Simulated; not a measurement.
# Pd2H8Rb4, r2SCAN: a self-consistent calculation at fixed positions

Program: an electronic-structure code (development build), plane waves with its own PAW datasets. The cell is strained, with displaced atoms. It was generated, and needn't be a real material.

## Input

Lengths are in Å, energies in eV and positions fractional. Keys for the starting density, mixing and convergence are left out.

```yaml
crystal:
  lattice:
    - [5.757935, 0.002757, -0.019147]
    - [0.002757, 5.728815, -0.037242]
    - [-0.027914, -0.054294, 8.327886]
  atoms:
    - { symbol: Pd, position: [0.999115, 3.0e-06, 0.996206] }
    - { symbol: Pd, position: [0.486501, 0.501163, 0.511643] }
    - { symbol: H, position: [0.180539, 0.209344, 0.981537] }
    - { symbol: H, position: [0.29497, 0.673383, 0.501573] }
    - { symbol: H, position: [0.789133, 0.836947, 0.987484] }
    - { symbol: H, position: [0.667181, 0.27975, 0.501377] }
    - { symbol: H, position: [0.0089, 0.985179, 0.209461] }
    - { symbol: H, position: [0.508608, 0.507258, 0.694261] }
    - { symbol: H, position: [0.494061, 0.509498, 0.295892] }
    - { symbol: H, position: [0.980951, 0.984267, 0.780872] }
    - { symbol: Rb, position: [0.00046, 0.554534, 0.261607] }
    - { symbol: Rb, position: [0.991115, 0.47771, 0.757554] }
    - { symbol: Rb, position: [0.492488, 0.013914, 0.241551] }
    - { symbol: Rb, position: [0.518143, 0.991732, 0.74899] }
kpoints:
  mp_grid: { grid: [3, 3, 2], shift: [0.0, 0.5, 0.0] }
magnetization:
  spin_polarized: false
scf:
  occupations: { method: fermi_dirac }
  lower_state_search: "off"
hamiltonian:
  pseudopotentials: { kind: paw }
  xc: r2scan
basis:
  ecutwfc: 500
```

## Result

- Free energy: -27214.7007 eV per cell, -1943.9072 eV per atom (its zero depends on the PAW datasets)
- Energy extrapolated to zero smearing: -27214.7007 eV per cell
- Valence electrons: 80
- k-points at the start of the run: 10
- Spin: not polarised

Electrons near each atom are the smooth valence density's integral over a sphere (radii in Å: Pd 1.40, H 0.66, Rb 1.40). The spheres may overlap, only waves up to 11 Å⁻¹ are summed, and the values aren't ionic charges.

| Atom | Electrons |
|---|---|
| Pd 1 | 17.68 |
| Pd 2 | 17.86 |
| H 3 | 0.72 |
| H 4 | 0.79 |
| H 5 | 0.76 |
| H 6 | 0.70 |
| H 7 | 0.65 |
| H 8 | 0.75 |
| H 9 | 0.65 |
| H 10 | 0.64 |
| Rb 11 | 7.48 |
| Rb 12 | 7.48 |
| Rb 13 | 7.47 |
| Rb 14 | 7.48 |

Long-wave Fourier components of the smooth valence density, as its integral over the cell times exp(-iG·r), in electrons:

| h k l | d, Å | Re | Im |
|---|---|---|---|
| 0 0 1 | 8.327 | 0.00 | 1.87 |
| 1 0 0 | 5.758 | -0.03 | -0.40 |
| 0 1 0 | 5.728 | 0.56 | 1.28 |
| 1 0 -1 | 4.751 | 33.4 | 2.09 |
| 0 1 -1 | 4.748 | 30.7 | 0.59 |
| 1 0 1 | 4.721 | 30.4 | 0.86 |
| 0 1 1 | 4.691 | 34.8 | -1.25 |
| 0 0 2 | 4.164 | 5.69 | -0.64 |
| 1 1 0 | 4.063 | 9.83 | 3.19 |
| 1 -1 0 | 4.059 | 9.84 | 0.58 |
| 1 1 -1 | 3.672 | -5.72 | -2.32 |
| 1 -1 1 | 3.655 | -1.02 | 0.37 |
| 1 -1 -1 | 3.642 | 6.71 | -1.88 |
| 1 1 1 | 3.631 | -0.76 | -0.47 |

This state isn't known to be the ground state.
